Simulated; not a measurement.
# Tm4Ge8Ni4, r2SCAN: a self-consistent calculation at fixed positions

Program: an electronic-structure code (development build), plane waves with its own PAW datasets. The cell is a known structure type with other elements put in, at an estimated volume. It was generated, and needn't be a real material.

## Input

Lengths are in Å, energies in eV and positions fractional. Keys for the starting density, mixing and convergence are left out.

```yaml
crystal:
  lattice:
    - [0.0, 8.841799, 0.0]
    - [4.167699, 0.0, 0.0]
    - [2.08385, 4.420899, -7.852339]
  atoms:
    - { symbol: Tm, position: [0.70813, 0.20813, 0.58374] }
    - { symbol: Tm, position: [0.29187, 0.79187, 0.41626] }
    - { symbol: Tm, position: [0.28309, 0.0, 0.0] }
    - { symbol: Tm, position: [0.71691, 0.0, 0.0] }
    - { symbol: Ge, position: [0.91432, 0.41432, 0.17136] }
    - { symbol: Ge, position: [0.08568, 0.58568, 0.82864] }
    - { symbol: Ge, position: [0.57863, 0.57863, 0.84274] }
    - { symbol: Ge, position: [0.42137, 0.42137, 0.15726] }
    - { symbol: Ge, position: [0.34978, 0.19068, 0.61864] }
    - { symbol: Ge, position: [0.03158, 0.19068, 0.61864] }
    - { symbol: Ge, position: [0.65022, 0.80932, 0.38136] }
    - { symbol: Ge, position: [0.96842, 0.80932, 0.38136] }
    - { symbol: Ni, position: [0.5818, 0.3466, 0.3068] }
    - { symbol: Ni, position: [0.1114, 0.3466, 0.3068] }
    - { symbol: Ni, position: [0.4182, 0.6534, 0.6932] }
    - { symbol: Ni, position: [0.8886, 0.6534, 0.6932] }
kpoints:
  mp_grid: { grid: [3, 5, 3], shift: [0.0, 0.5, 0.0] }
magnetization:
  spin_polarized: false
scf:
  occupations: { method: fermi_dirac, width: 0.0655 }
  lower_state_search: standard
hamiltonian:
  pseudopotentials: { kind: paw }
  xc: r2scan
basis:
  ecutwfc: 500
```

## Result

- Free energy: -109501.8009 eV per cell, -6843.8626 eV per atom (its zero depends on the PAW datasets)
- Energy extrapolated to zero smearing: -109501.4480 eV per cell
- Valence electrons: 276
- k-points at the start of the run: 16
- Spin: not polarised

Electrons near each atom are the smooth valence density's integral over a sphere (radii in Å: Tm 1.40, Ge 1.40, Ni 1.38). The spheres may overlap, only waves up to 11 Å⁻¹ are summed, and the values aren't ionic charges.

| Atom | Electrons |
|---|---|
| Tm 1 | 20.94 |
| Tm 2 | 20.94 |
| Tm 3 | 20.80 |
| Tm 4 | 20.80 |
| Ge 5 | 12.83 |
| Ge 6 | 12.83 |
| Ge 7 | 13.24 |
| Ge 8 | 13.24 |
| Ge 9 | 13.11 |
| Ge 10 | 13.11 |
| Ge 11 | 13.11 |
| Ge 12 | 13.11 |
| Ni 13 | 17.92 |
| Ni 14 | 17.92 |
| Ni 15 | 17.92 |
| Ni 16 | 17.92 |

Long-wave Fourier components of the smooth valence density, as its integral over the cell times exp(-iG·r), in electrons:

| h k l | d, Å | Re | Im |
|---|---|---|---|
| 0 0 1 | 7.852 | -30.0 | 0.00 |
| 1 0 0 | 7.705 | -14.0 | 0.00 |
| 1 0 1 | 7.705 | -14.0 | 0.00 |
| 1 0 2 | 4.505 | -0.85 | 0.00 |
| 1 0 -1 | 4.505 | -0.85 | 0.00 |
| 2 0 1 | 4.421 | -31.4 | 0.00 |
| 0 1 0 | 4.028 | -11.8 | 0.00 |
| 0 1 1 | 4.028 | -11.8 | 0.00 |
| 0 0 2 | 3.926 | -9.65 | 0.00 |
| 2 0 0 | 3.852 | -6.84 | 0.00 |
| 2 0 2 | 3.852 | -6.84 | 0.00 |
| 1 1 1 | 3.770 | -13.5 | 0.00 |
| 1 -1 0 | 3.770 | -13.5 | 0.00 |
| 1 1 0 | 3.398 | 5.43 | 0.00 |

This state isn't known to be the ground state.
